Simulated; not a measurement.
# Mg3La3Pt3, a composed functional: a self-consistent calculation at fixed positions

Program: an electronic-structure code (development build), plane waves with its own PAW datasets. The cell is a slab in vacuum. It was generated, and needn't be a real material.

## Input

Lengths are in Å, energies in eV and positions fractional. Keys for the starting density, mixing and convergence are left out.

```yaml
crystal:
  lattice:
    - [4.141544, 0.0, 0.0]
    - [-0.002914, -7.467105, 0.0]
    - [0.0, 0.0, 22.31873263]
  atoms:
    - { symbol: Mg, position: [0.4971, 0.603461, 0.619154] }
    - { symbol: Mg, position: [0.52775, 0.071229, 0.4700382] }
    - { symbol: Mg, position: [0.484924, 0.694267, 0.38778012] }
    - { symbol: La, position: [0.992147, 0.743548, 0.51245617] }
    - { symbol: La, position: [0.054612, 0.192296, 0.56092059] }
    - { symbol: La, position: [0.005196, 0.34409, 0.39791584] }
    - { symbol: Pt, position: [0.97093, 0.945404, 0.380846] }
    - { symbol: Pt, position: [0.486624, 0.433712, 0.49287983] }
    - { symbol: Pt, position: [0.50005, 0.928026, 0.58709808] }
kpoints:
  mp_grid: { grid: [4, 3, 1], shift: [0.0, 0.0, 0.0] }
magnetization:
  spin_polarized: false
scf:
  occupations: { method: fermi_dirac }
  lower_state_search: "off"
hamiltonian:
  pseudopotentials: { kind: paw }
  xc: { exchange: r2scan, correlation: pbe }
efield:
  axis: 3
  dipole_correction: true
basis:
  ecutwfc: 500
```

## Result

- Free energy: -62177.6111 eV per cell, -6908.6235 eV per atom (its zero depends on the PAW datasets)
- Energy extrapolated to zero smearing: -62177.4995 eV per cell
- Valence electrons: 117
- k-points at the start of the run: 7
- Spin: not polarised

Electrons near each atom are the smooth valence density's integral over a sphere (radii in Å: Mg 1.40, La 1.40, Pt 1.40). The spheres may overlap, only waves up to 11 Å⁻¹ are summed, and the values aren't ionic charges.

| Atom | Electrons |
|---|---|
| Mg 1 | 8.86 |
| Mg 2 | 9.11 |
| Mg 3 | 8.90 |
| La 4 | 8.24 |
| La 5 | 8.30 |
| La 6 | 8.22 |
| Pt 7 | 16.87 |
| Pt 8 | 17.04 |
| Pt 9 | 17.12 |

Long-wave Fourier components of the smooth valence density, as the integral over the cell of the density times exp(-iG·r), in electrons:

| h k l | d, Å | Re | Im |
|---|---|---|---|
| 0 0 1 | 22.319 | -100 | -6.76 |
| 0 0 2 | 11.159 | 57.9 | 8.01 |
| 0 1 0 | 7.467 | 11.2 | 9.65 |
| 0 0 3 | 7.440 | -11.7 | -2.49 |
| 0 1 1 | 7.081 | -9.13 | -8.13 |
| 0 1 -1 | 7.081 | -6.88 | -3.00 |
| 0 1 2 | 6.206 | 2.46 | -2.69 |
| 0 1 -2 | 6.206 | -2.47 | -5.80 |
| 0 0 4 | 5.580 | -18.2 | -5.99 |
| 0 1 3 | 5.270 | 5.32 | 17.7 |
| 0 1 -3 | 5.270 | 13.2 | 10.5 |
| 0 1 4 | 4.470 | -10.9 | -28.4 |
| 0 1 -4 | 4.470 | -21.2 | -8.57 |
| 0 0 5 | 4.464 | 23.3 | 11.5 |

This state isn't known to be the ground state.
